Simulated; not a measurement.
# SrAs2Cu4, HSE06: a self-consistent calculation at fixed positions

Program: an electronic-structure code (development build), plane waves with its own PAW datasets. The cell is strained, with displaced atoms. It was generated, and needn't be a real material.

## Input

Lengths are in Å, energies in eV and positions fractional. Keys for the starting density, mixing and convergence are left out.

```yaml
crystal:
  lattice:
    - [2.201318, 3.75143, -0.027713]
    - [-2.136931, 3.714255, -0.093801]
    - [0.101455, -2.619048, 7.974734]
  atoms:
    - { symbol: Sr, position: [0.006697, 0.99444, 0.018734] }
    - { symbol: As, position: [0.262514, 0.240692, 0.748799] }
    - { symbol: As, position: [0.774064, 0.748127, 0.282672] }
    - { symbol: Cu, position: [0.156192, 0.135616, 0.419044] }
    - { symbol: Cu, position: [0.842401, 0.832592, 0.556178] }
    - { symbol: Cu, position: [0.436796, 0.414723, 0.317748] }
    - { symbol: Cu, position: [0.547594, 0.592983, 0.690716] }
kpoints:
  mp_grid: { grid: [3, 3, 2], shift: [0, 0, 0] }
magnetization:
  spin_polarized: false
scf:
  occupations: { method: fermi_dirac, width: 0.1108 }
hamiltonian:
  pseudopotentials: { kind: paw }
  xc: hse06
basis:
  ecutwfc: 420
```

## Result

The hybrid ran on the mesh above. Its free energy and density were then corrected to a 5×5×3 mesh, by adding the change that a PBE run showed between the two meshes.

- Free energy: -39760.5663 eV per cell, -5680.0809 eV per atom (its zero depends on the PAW datasets)
- Valence electrons: 116
- k-points at the start of the run: 10
- Spin: not polarised

Electrons near each atom are the smooth valence density's integral over a sphere (radii in Å: Sr 1.40, As 1.40, Cu 1.40). The spheres may overlap, only waves up to 11 Å⁻¹ are summed, and the values aren't ionic charges.

| Atom | Electrons |
|---|---|
| Sr 1 | 8.00 |
| As 2 | 14.13 |
| As 3 | 14.41 |
| Cu 4 | 18.55 |
| Cu 5 | 18.68 |
| Cu 6 | 18.62 |
| Cu 7 | 18.52 |

Long-wave Fourier components of the smooth valence density, as its integral over the cell times exp(-iG·r), in electrons:

| h k l | d, Å | Re | Im |
|---|---|---|---|
| 0 0 1 | 7.928 | -41.5 | -2.88 |
| 0 0 2 | 3.964 | -18.5 | 7.60 |
| 1 0 0 | 3.738 | -5.72 | -1.74 |
| 1 1 -1 | 3.705 | -1.12 | -0.31 |
| 0 1 0 | 3.651 | -2.37 | 2.69 |
| 0 1 -1 | 3.595 | 3.14 | -2.20 |
| 1 0 -1 | 3.591 | -0.42 | 2.78 |
| 1 1 0 | 3.527 | -8.64 | 1.02 |
| 1 1 -2 | 3.208 | 1.30 | 5.38 |
| 1 0 1 | 3.204 | 1.34 | -7.30 |
| 0 1 1 | 3.094 | -4.96 | -6.02 |
| 0 1 -2 | 2.994 | 7.20 | 2.64 |
| 1 0 -2 | 2.944 | 11.9 | 3.56 |
| 1 1 1 | 2.890 | 19.8 | -1.44 |

This state isn't known to be the ground state.
